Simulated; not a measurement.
# Pd6Cm2, a composed functional: a self-consistent calculation at fixed positions

Program: an electronic-structure code (development build), plane waves with its own PAW datasets. The cell is a crystal's, with a point defect. It was generated, and needn't be a real material.

## Input

Lengths are in Å, energies in eV and positions fractional. Keys for the starting density, mixing and convergence are left out.

```yaml
crystal:
  lattice:
    - [4.049302, -0.001899, -4.113361]
    - [-0.021634, 4.154879, -0.019736]
    - [4.048945, -0.04137, 4.113004]
  atoms:
    - { symbol: Pd, position: [0.260803, 0.465755, 0.766638], spin: 1.0 }
    - { symbol: Pd, position: [0.760905, 0.502614, 0.240791], spin: -1.0 }
    - { symbol: Pd, position: [0.01109, 0.997965, 0.504933], spin: 1.0 }
    - { symbol: Cm, position: [0.502352, 0.006105, 0.027685], spin: -7.0 }
    - { symbol: Pd, position: [0.256546, 0.484724, 0.216522], spin: 1.0 }
    - { symbol: Pd, position: [0.720777, 0.510453, 0.749963], spin: -1.0 }
    - { symbol: Pd, position: [0.989508, 0.045202, 0.023686], spin: 1.0 }
    - { symbol: Cm, position: [0.515214, 0.002137, 0.475117], spin: -7.0 }
kpoints:
  mp_grid: { grid: [3, 4, 3], shift: [0.0, 0.0, 0.5] }
magnetization:
  spin_polarized: true
scf:
  occupations: { method: gaussian, width: 0.042 }
hamiltonian:
  pseudopotentials: { kind: paw }
  xc:
    exchange: { pbe: { weight: 1.0, kappa: 0.966, mu: 0.1357 } }
    correlation: pbesol
basis:
  ecutwfc: 420
```

## Result

- Free energy: -73558.8179 eV per cell, -9194.8522 eV per atom (its zero depends on the PAW datasets)
- Energy extrapolated to zero smearing: -73558.8136 eV per cell
- Valence electrons: 144
- k-points at the start of the run: 19
- Spin: collinear
- Total spin moment of the cell: about 0.2 μB

Electrons near each atom are the smooth valence density's integral over a sphere (radii in Å: Pd 1.40, Cm 1.40). The spheres may overlap, only waves up to 11 Å⁻¹ are summed, and the values aren't ionic charges. The spin moments are the program's own, from other spheres that don't overlap.

| Atom | Electrons | Spin moment, μB |
|---|---|---|
| Pd 1 | 17.35 | 0.01 |
| Pd 2 | 17.44 | 0.01 |
| Pd 3 | 17.21 | 0.04 |
| Cm 4 | 15.86 | -6.17 |
| Pd 5 | 17.46 | 0.00 |
| Pd 6 | 17.34 | 0.01 |
| Pd 7 | 17.33 | 0.00 |
| Cm 8 | 15.76 | 6.24 |

Long-wave Fourier components of the smooth valence density, as its integral over the cell times exp(-iG·r), in electrons:

| h k l | d, Å | Re | Im |
|---|---|---|---|
| 1 0 0 | 5.771 | -1.35 | 1.32 |
| 0 0 1 | 5.770 | 5.68 | -6.46 |
| 0 1 0 | 4.155 | -3.47 | -7.70 |
| 1 0 -1 | 4.113 | -1.16 | -1.27 |
| 1 0 1 | 4.049 | 0.42 | -4.11 |
| 0 1 -1 | 3.395 | -5.60 | 0.55 |
| 1 -1 0 | 3.373 | 11.0 | 3.70 |
| 1 1 0 | 3.370 | 1.65 | -1.74 |
| 0 1 1 | 3.349 | -5.04 | -9.41 |
| 1 1 -1 | 2.937 | -0.54 | -2.47 |
| 1 -1 1 | 2.915 | 0.40 | 13.6 |
| 1 -1 -1 | 2.909 | -0.66 | -0.25 |
| 2 0 0 | 2.886 | -3.47 | -2.15 |
| 0 0 2 | 2.885 | -4.47 | -7.89 |

This state isn't known to be the ground state. An open f shell has many self-consistent states, and a run often ends in a higher one.
